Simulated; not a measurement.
# Cu2Ga2S4, r2SCAN: a self-consistent calculation at fixed positions

Program: an electronic-structure code (development build), plane waves with its own PAW datasets. The cell matches entry 9009928 of the Crystallography Open Database, at 1.039 times its volume per atom.

## Input

Lengths are in Å, energies in eV and positions fractional. Keys for the starting density, mixing and convergence are left out.

```yaml
crystal:
  lattice:
    - [-2.70992142, 2.70992142, 5.30741477]
    - [2.70992142, -2.70992142, 5.30741477]
    - [2.70992142, 2.70992142, -5.30741477]
  atoms:
    - { symbol: Cu, position: [0.0, 0.0, 0.0] }
    - { symbol: Cu, position: [0.75, 0.25, 0.5] }
    - { symbol: Ga, position: [0.5, 0.5, 0.0] }
    - { symbol: Ga, position: [0.25, 0.75, 0.5] }
    - { symbol: S, position: [0.375, 0.397, 0.522] }
    - { symbol: S, position: [0.603, 0.125, 0.978] }
    - { symbol: S, position: [0.875, 0.853, 0.478] }
    - { symbol: S, position: [0.147, 0.625, 0.022] }
kpoints:
  mp_grid: { grid: [4, 4, 5], shift: [0.5, 0.5, 0.0] }
magnetization:
  spin_polarized: true
scf:
  occupations: { method: fermi_dirac }
hamiltonian:
  pseudopotentials: { kind: paw }
  xc: r2scan
total_charge: -2
basis:
  ecutwfc: 500
```

## Result

- Free energy: -24451.9302 eV per cell, -3056.4913 eV per atom (its zero depends on the PAW datasets)
- Energy extrapolated to zero smearing: -24451.8550 eV per cell
- Valence electrons: 90
- k-points at the start of the run: 26
- Spin: collinear, with every site's spin moment under 0.01 μB

Electrons near each atom are the smooth valence density's integral over a sphere (radii in Å: Cu 1.40, Ga 1.40, S 1.32). The spheres may overlap, only waves up to 11 Å⁻¹ are summed, and the values aren't ionic charges.

| Atom | Electrons |
|---|---|
| Cu 1 | 18.67 |
| Cu 2 | 18.67 |
| Ga 3 | 12.66 |
| Ga 4 | 12.66 |
| S 5 | 5.62 |
| S 6 | 5.62 |
| S 7 | 5.62 |
| S 8 | 5.62 |

Long-wave Fourier components of the smooth valence density, as its integral over the cell times exp(-iG·r), in electrons:

| h k l | d, Å | Re | Im |
|---|---|---|---|
| 0 1 0 | 4.827 | 5.13 | -5.13 |
| 0 1 -1 | 4.827 | 5.13 | 5.13 |
| 1 0 0 | 4.827 | 5.13 | 5.13 |
| 1 0 -1 | 4.827 | 5.13 | -5.13 |
| 0 2 -1 | 3.107 | 48.1 | -11.2 |
| 1 1 0 | 3.107 | 48.1 | 11.2 |
| 1 1 -2 | 3.107 | 48.1 | 11.2 |
| 2 0 -1 | 3.107 | 48.1 | -11.2 |
| 1 2 -2 | 2.963 | 6.05 | -6.05 |
| 1 2 -1 | 2.963 | 6.05 | 6.05 |
| 2 1 -2 | 2.963 | 6.05 | 6.05 |
| 2 1 -1 | 2.963 | 6.05 | -6.05 |
| 1 -1 1 | 2.710 | 36.4 | 0.00 |
| 1 -1 -1 | 2.710 | 36.4 | 0.00 |

This state isn't known to be the ground state.
